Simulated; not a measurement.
# F6BePt, PBE: a self-consistent calculation at fixed positions

Program: an electronic-structure code (development build), plane waves with its own PAW datasets. The cell is a known structure type with other elements put in, then strained and with its atoms displaced. It was generated, and needn't be a real material.

## Input

Lengths are in Å, energies in eV and positions fractional. Keys for the starting density, mixing and convergence are left out.

```yaml
crystal:
  lattice:
    - [5.190869, -0.103887, -0.081631]
    - [-2.685403, 4.323128, 0.110636]
    - [-2.702502, 1.551797, 4.574107]
  atoms:
    - { symbol: F, position: [0.237806, 0.025238, 0.751162] }
    - { symbol: F, position: [0.939116, 0.448966, 0.712312] }
    - { symbol: F, position: [0.583229, 0.77942, 0.724801] }
    - { symbol: F, position: [0.773953, 0.940671, 0.255145] }
    - { symbol: F, position: [0.083203, 0.568017, 0.23725] }
    - { symbol: F, position: [0.45348, 0.286472, 0.231067] }
    - { symbol: Be, position: [0.489527, 0.465166, 0.49161] }
    - { symbol: Pt, position: [0.006798, 0.965035, 0.037892] }
kpoints:
  mp_grid: { grid: [4, 5, 4], shift: [0.5, 0.0, 0.5] }
magnetization:
  spin_polarized: false
scf:
  occupations: { method: fermi_dirac }
  lower_state_search: "off"
hamiltonian:
  pseudopotentials: { kind: paw }
  xc: pbe
basis:
  ecutwfc: 420
```

## Result

- Free energy: -17461.1785 eV per cell, -2182.6473 eV per atom (its zero depends on the PAW datasets)
- Energy extrapolated to zero smearing: -17461.1776 eV per cell
- Valence electrons: 62
- k-points at the start of the run: 40
- Spin: not polarised

Electrons near each atom are the smooth valence density's integral over a sphere (radii in Å: F 0.96, Be 1.31, Pt 1.40). The spheres may overlap, only waves up to 11 Å⁻¹ are summed, and the values aren't ionic charges.

| Atom | Electrons |
|---|---|
| F 1 | 6.58 |
| F 2 | 6.58 |
| F 3 | 6.60 |
| F 4 | 6.62 |
| F 5 | 6.70 |
| F 6 | 6.63 |
| Be 7 | 1.29 |
| Pt 8 | 16.77 |

Long-wave Fourier components of the smooth valence density, as its integral over the cell times exp(-iG·r), in electrons:

| h k l | d, Å | Re | Im |
|---|---|---|---|
| 0 0 1 | 4.506 | 11.2 | -3.34 |
| 1 -1 -1 | 4.339 | 12.5 | 0.79 |
| 1 0 0 | 4.132 | 13.7 | -0.11 |
| 0 1 0 | 4.032 | 12.2 | 4.57 |
| 1 -1 0 | 3.678 | 9.75 | -3.27 |
| 1 0 -1 | 3.678 | 9.65 | 0.31 |
| 0 1 1 | 3.662 | 8.99 | 1.55 |
| 1 -1 -2 | 2.765 | 11.3 | -0.08 |
| 1 0 1 | 2.657 | 10.2 | -3.74 |
| 0 1 -1 | 2.609 | 12.2 | 1.06 |
| 2 -1 -1 | 2.593 | -5.83 | 2.16 |
| 1 -2 -1 | 2.537 | -6.73 | -0.71 |
| 1 1 0 | 2.453 | -2.66 | 3.42 |
| 0 1 2 | 2.318 | 7.00 | -0.66 |

This state isn't known to be the ground state.
